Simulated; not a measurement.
# AuYb, PBE: a self-consistent calculation at fixed positions

Program: an electronic-structure code (development build), plane waves with its own PAW datasets. The cell matches entry 1510320 of the Crystallography Open Database, at 1.022 times its volume per atom.

## Input

Lengths are in Å, energies in eV and positions fractional. Keys for the starting density, mixing and convergence are left out.

```yaml
crystal:
  lattice:
    - [3.610302, 0.0, 0.0]
    - [0.0, 3.610302, 0.0]
    - [0.0, 0.0, 3.610302]
  atoms:
    - { symbol: Au, position: [0.0, 0.0, 0.0] }
    - { symbol: Yb, position: [0.5, 0.5, 0.5] }
kpoints:
  mp_grid: { grid: [5, 5, 5], shift: [0.0, 0.0, 0.0] }
magnetization:
  spin_polarized: false
scf:
  occupations: { method: fermi_dirac }
  lower_state_search: "off"
hamiltonian:
  pseudopotentials: { kind: paw }
  xc: pbe
basis:
  ecutwfc: 420
```

## Result

- Free energy: -26946.0542 eV per cell, -13473.0271 eV per atom (its zero depends on the PAW datasets)
- Energy extrapolated to zero smearing: -26945.9967 eV per cell
- Valence electrons: 43
- k-points at the start of the run: 10
- Spin: not polarised

Electrons near each atom are the smooth valence density's integral over a sphere (radii in Å: Au 1.40, Yb 1.40). The spheres may overlap, only waves up to 11 Å⁻¹ are summed, and the values aren't ionic charges.

| Atom | Electrons |
|---|---|
| Au 1 | 17.86 |
| Yb 2 | 22.03 |

Long-wave Fourier components of the smooth valence density, as its integral over the cell times exp(-iG·r), in electrons:

| h k l | d, Å | Re | Im |
|---|---|---|---|
| 0 0 1 | 3.610 | -4.57 | 0.00 |
| 0 1 0 | 3.610 | -4.57 | 0.00 |
| 1 0 0 | 3.610 | -4.57 | 0.00 |
| 0 1 1 | 2.553 | 24.7 | 0.00 |
| 0 1 -1 | 2.553 | 24.7 | 0.00 |
| 1 0 1 | 2.553 | 24.7 | 0.00 |
| 1 0 -1 | 2.553 | 24.7 | 0.00 |
| 1 1 0 | 2.553 | 24.7 | 0.00 |
| 1 -1 0 | 2.553 | 24.7 | 0.00 |
| 1 1 1 | 2.084 | -5.02 | 0.00 |
| 1 1 -1 | 2.084 | -5.02 | 0.00 |
| 1 -1 1 | 2.084 | -5.02 | 0.00 |
| 1 -1 -1 | 2.084 | -5.02 | 0.00 |
| 0 0 2 | 1.805 | 16.4 | 0.00 |

This state isn't known to be the ground state.
